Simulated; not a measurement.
# CsH, PBE: a self-consistent calculation at fixed positions

Program: an electronic-structure code (development build), plane waves with its own PAW datasets. The system is an isolated atom, molecule or cluster in a periodic box.

## Input

Lengths are in Å, energies in eV and positions fractional. Keys for the starting density, mixing and convergence are left out.

```yaml
crystal:
  lattice:
    - [11.099245, 0.0, 0.0]
    - [0.0, 8.124181, 0.0]
    - [0.0, 0.0, 8.277937]
  atoms:
    - { symbol: Cs, position: [0.601213, 0.894574, 0.913577] }
    - { symbol: H, position: [0.402477, 0.119575, 0.887118] }
kpoints:
  mp_grid: { grid: [1, 1, 1], shift: [0.0, 0.0, 0.0] }
magnetization:
  spin_polarized: false
scf:
  occupations: { method: fermi_dirac }
  lower_state_search: "off"
hamiltonian:
  pseudopotentials: { kind: paw }
  xc: pbe
basis:
  ecutwfc: 420
```

## Result

- Free energy: -5685.4824 eV per cell, -2842.7412 eV per atom (its zero depends on the PAW datasets)
- Energy extrapolated to zero smearing: -5685.4815 eV per cell
- Valence electrons: 10
- k-points at the start of the run: 1
- Spin: not polarised

Electrons near each atom are the smooth valence density's integral over a sphere (radii in Å: Cs 1.40, H 0.66). The spheres may overlap, only waves up to 11 Å⁻¹ are summed, and the values aren't ionic charges.

| Atom | Electrons |
|---|---|
| Cs 1 | 6.66 |
| H 2 | 0.54 |

Long-wave Fourier components of the smooth valence density, as its integral over the cell times exp(-iG·r), in electrons:

| h k l | d, Å | Re | Im |
|---|---|---|---|
| 1 0 0 | 11.099 | -7.45 | 3.72 |
| 0 0 1 | 8.278 | 7.31 | 4.69 |
| 0 1 0 | 8.124 | 6.70 | 3.45 |
| 1 0 1 | 6.636 | -7.05 | -0.64 |
| 1 0 -1 | 6.636 | -3.88 | 6.39 |
| 1 1 0 | 6.556 | -8.02 | 0.03 |
| 1 -1 0 | 6.556 | -2.03 | 5.04 |
| 0 1 1 | 5.798 | 3.49 | 5.86 |
| 0 1 -1 | 5.798 | 6.40 | -0.47 |
| 2 0 0 | 5.550 | 2.21 | -4.71 |
| 1 1 1 | 5.139 | -5.96 | -3.79 |
| 1 1 -1 | 5.139 | -5.89 | 3.79 |
| 1 -1 1 | 5.139 | -3.64 | 2.96 |
| 1 -1 -1 | 5.139 | 0.65 | 4.89 |

This state isn't known to be the ground state.
